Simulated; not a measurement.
# Ru2Nb2Pd3Yb3, a composed functional: a self-consistent calculation at fixed positions

Program: an electronic-structure code (development build), plane waves with its own PAW datasets. The cell is a stack of two films. It was generated, and needn't be a real material.

## Input

Lengths are in Å, energies in eV and positions fractional. Keys for the starting density, mixing and convergence are left out.

```yaml
crystal:
  lattice:
    - [3.32938, 0.02234, -0.001455]
    - [0.02234, 3.316372, 0.005285]
    - [-0.007548, 0.02742, 17.259994]
  atoms:
    - { symbol: Ru, position: [0.681389, 0.937202, 0.120808] }
    - { symbol: Ru, position: [0.611914, 0.902788, 0.300924] }
    - { symbol: Nb, position: [0.114888, 0.406828, 0.036945] }
    - { symbol: Nb, position: [0.146404, 0.382994, 0.213342] }
    - { symbol: Pd, position: [0.070923, 0.367448, 0.39971] }
    - { symbol: Pd, position: [0.069701, 0.382624, 0.612542] }
    - { symbol: Pd, position: [0.080354, 0.316219, 0.833833] }
    - { symbol: Yb, position: [0.587193, 0.841417, 0.506347] }
    - { symbol: Yb, position: [0.599066, 0.89887, 0.729893] }
    - { symbol: Yb, position: [0.610692, 0.809305, 0.933035] }
kpoints:
  mp_grid: { grid: [5, 5, 1], shift: [0.5, 0.5, 0.5] }
magnetization:
  spin_polarized: false
scf:
  occupations: { method: fermi_dirac }
  lower_state_search: standard
hamiltonian:
  pseudopotentials: { kind: paw }
  xc: { exchange: r2scan, correlation: pbesol }
basis:
  ecutwfc: 500
```

## Result

- Free energy: -83374.2856 eV per cell, -8337.4286 eV per atom (its zero depends on the PAW datasets)
- Energy extrapolated to zero smearing: -83374.0188 eV per cell
- Valence electrons: 184
- k-points at the start of the run: 13
- Spin: not polarised

Electrons near each atom are the smooth valence density's integral over a sphere (radii in Å: Ru 1.40, Nb 1.40, Pd 1.40, Yb 1.40). The spheres may overlap, only waves up to 11 Å⁻¹ are summed, and the values aren't ionic charges.

| Atom | Electrons |
|---|---|
| Ru 1 | 15.25 |
| Ru 2 | 15.00 |
| Nb 3 | 11.46 |
| Nb 4 | 11.24 |
| Pd 5 | 17.29 |
| Pd 6 | 17.32 |
| Pd 7 | 17.44 |
| Yb 8 | 22.11 |
| Yb 9 | 22.12 |
| Yb 10 | 22.35 |

Long-wave Fourier components of the smooth valence density, as its integral over the cell times exp(-iG·r), in electrons:

| h k l | d, Å | Re | Im |
|---|---|---|---|
| 0 0 1 | 17.260 | -2.19 | 9.41 |
| 0 0 2 | 8.630 | 3.98 | 7.03 |
| 0 0 3 | 5.753 | -5.52 | 0.45 |
| 0 0 4 | 4.315 | 3.55 | 3.96 |
| 0 0 5 | 3.452 | -14.8 | 13.4 |
| 1 0 0 | 3.329 | -10.7 | 19.0 |
| 0 1 0 | 3.316 | 13.4 | 12.6 |
| 1 0 -1 | 3.269 | 1.20 | 8.67 |
| 1 0 1 | 3.268 | -5.32 | -0.91 |
| 0 1 1 | 3.259 | -1.73 | 6.19 |
| 0 1 -1 | 3.255 | 7.72 | -0.34 |
| 1 0 -2 | 3.107 | -3.79 | 4.01 |
| 1 0 2 | 3.105 | -2.24 | 2.08 |
| 0 1 2 | 3.099 | -9.43 | 10.5 |

This state isn't known to be the ground state.
